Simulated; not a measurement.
# PuCl6Cs2, RPBE: a self-consistent calculation at fixed positions

Program: an electronic-structure code (development build), plane waves with its own PAW datasets. The cell is a known structure type with other elements put in, at an estimated volume. It was generated, and needn't be a real material.

## Input

Lengths are in Å, energies in eV and positions fractional. Keys for the starting density, mixing and convergence are left out.

```yaml
crystal:
  lattice:
    - [7.66597836, 0.0, 0.0]
    - [-3.83298867, 6.63893426, 0.0]
    - [0.0, 0.0, 6.07921889]
  atoms:
    - { symbol: Pu, position: [0.0, 0.0, 0.0] }
    - { symbol: Cl, position: [0.178, 0.822, 0.256] }
    - { symbol: Cl, position: [0.178, 0.356, 0.256] }
    - { symbol: Cl, position: [0.644, 0.822, 0.256] }
    - { symbol: Cl, position: [0.822, 0.178, 0.744] }
    - { symbol: Cl, position: [0.356, 0.178, 0.744] }
    - { symbol: Cl, position: [0.822, 0.644, 0.744] }
    - { symbol: Cs, position: [0.3333, 0.6667, 0.75] }
    - { symbol: Cs, position: [0.6667, 0.3333, 0.25] }
kpoints:
  mp_grid: { grid: [3, 3, 3], shift: [0.0, 0.0, 0.0] }
magnetization:
  spin_polarized: false
scf:
  occupations: { method: fermi_dirac }
  lower_state_search: "off"
hamiltonian:
  pseudopotentials: { kind: paw }
  xc: rpbe
basis:
  ecutwfc: 420
```

## Result

- Free energy: -32966.4830 eV per cell, -3662.9426 eV per atom (its zero depends on the PAW datasets)
- Energy extrapolated to zero smearing: -32966.1416 eV per cell
- Valence electrons: 76
- k-points at the start of the run: 10
- Spin: not polarised

Electrons near each atom are the smooth valence density's integral over a sphere (radii in Å: Pu 1.40, Cl 1.28, Cs 1.40). The spheres may overlap, only waves up to 11 Å⁻¹ are summed, and the values aren't ionic charges.

| Atom | Electrons |
|---|---|
| Pu 1 | 12.94 |
| Cl 2 | 6.18 |
| Cl 3 | 6.18 |
| Cl 4 | 6.18 |
| Cl 5 | 6.18 |
| Cl 6 | 6.18 |
| Cl 7 | 6.18 |
| Cs 8 | 6.70 |
| Cs 9 | 6.70 |

Long-wave Fourier components of the smooth valence density, as the integral over the cell of the density times exp(-iG·r), in electrons:

| h k l | d, Å | Re | Im |
|---|---|---|---|
| 0 1 0 | 6.639 | 9.35 | 0.00 |
| 1 0 0 | 6.639 | 9.35 | 0.00 |
| 1 -1 0 | 6.639 | 9.35 | 0.00 |
| 0 0 1 | 6.079 | 11.3 | 0.00 |
| 0 1 1 | 4.484 | 12.0 | 0.00 |
| 0 1 -1 | 4.484 | 9.08 | 0.00 |
| 1 0 1 | 4.484 | 9.08 | 0.00 |
| 1 0 -1 | 4.484 | 12.0 | 0.00 |
| 1 -1 1 | 4.484 | 12.0 | 0.00 |
| 1 -1 -1 | 4.484 | 9.07 | 0.00 |
| 1 1 0 | 3.833 | 9.38 | 0.00 |
| 1 -2 0 | 3.833 | 9.38 | 0.00 |
| 2 -1 0 | 3.833 | 9.38 | 0.00 |
| 0 2 0 | 3.320 | -7.25 | 0.00 |

This state isn't known to be the ground state.
